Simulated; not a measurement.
# Ba2O4Cl2Sn2, a composed functional: a self-consistent calculation at fixed positions

Program: an electronic-structure code (development build), plane waves with its own PAW datasets. The cell is a known structure type with other elements put in, at an estimated volume. It was generated, and needn't be a real material.

## Input

Lengths are in Å, energies in eV and positions fractional. Keys for the starting density, mixing and convergence are left out.

```yaml
crystal:
  lattice:
    - [5.825161, 0.0, 0.0]
    - [2.912581, -6.37043, 0.0]
    - [0.0, 0.0, -5.491527]
  atoms:
    - { symbol: Ba, position: [0.8711, 0.2578, 0.75] }
    - { symbol: Ba, position: [0.1289, 0.7422, 0.25] }
    - { symbol: O, position: [0.2839, 0.0, 0.0] }
    - { symbol: O, position: [0.7161, 0.0, 0.5] }
    - { symbol: O, position: [0.7161, 0.0, 0.0] }
    - { symbol: O, position: [0.2839, 0.0, 0.5] }
    - { symbol: Cl, position: [0.2468, 0.5064, 0.75] }
    - { symbol: Cl, position: [0.7532, 0.4936, 0.25] }
    - { symbol: Sn, position: [0.5694, 0.8612, 0.75] }
    - { symbol: Sn, position: [0.4306, 0.1388, 0.25] }
kpoints:
  mp_grid: { grid: [2, 2, 2], shift: [0, 0, 0] }
magnetization:
  spin_polarized: false
scf:
  occupations: { method: fermi_dirac }
hamiltonian:
  pseudopotentials: { kind: paw }
  xc:
    exchange: pbe
    correlation: pbe
    exx: { coeff: 0.292, omega: 0.31 }
basis:
  ecutwfc: 420
```

## Result

The hybrid ran on the mesh above. Its free energy and density were then corrected to a 4×3×4 mesh, by adding the change that a PBE run showed between the two meshes.

- Free energy: -28406.6650 eV per cell, -2840.6665 eV per atom (its zero depends on the PAW datasets)
- Valence electrons: 86
- k-points at the start of the run: 6
- Spin: not polarised

Electrons near each atom are the smooth valence density's integral over a sphere (radii in Å: Ba 1.40, O 0.95, Cl 1.28, Sn 1.40). The spheres may overlap, only waves up to 11 Å⁻¹ are summed, and the values aren't ionic charges.

| Atom | Electrons |
|---|---|
| Ba 1 | 7.35 |
| Ba 2 | 7.35 |
| O 3 | 5.74 |
| O 4 | 5.74 |
| O 5 | 5.74 |
| O 6 | 5.74 |
| Cl 7 | 6.24 |
| Cl 8 | 6.24 |
| Sn 9 | 12.50 |
| Sn 10 | 12.50 |

Long-wave Fourier components of the smooth valence density, as its integral over the cell times exp(-iG·r), in electrons:

| h k l | d, Å | Re | Im |
|---|---|---|---|
| 0 1 0 | 6.370 | 25.5 | 0.00 |
| 1 0 0 | 5.298 | -15.6 | 0.00 |
| 1 1 0 | 5.298 | -15.6 | 0.00 |
| 0 1 1 | 4.159 | -4.93 | 0.00 |
| 0 1 -1 | 4.159 | 4.93 | 0.00 |
| 1 0 1 | 3.813 | -5.95 | 0.00 |
| 1 0 -1 | 3.813 | 5.95 | 0.00 |
| 1 1 1 | 3.813 | 5.95 | 0.00 |
| 1 1 -1 | 3.813 | -5.95 | 0.00 |
| 1 2 0 | 3.432 | -15.7 | 0.00 |
| 1 -1 0 | 3.432 | -15.7 | 0.00 |
| 0 2 0 | 3.185 | 16.0 | 0.00 |
| 2 1 0 | 2.913 | 12.8 | 0.00 |
| 1 2 1 | 2.910 | 26.3 | 0.00 |

This state isn't known to be the ground state.
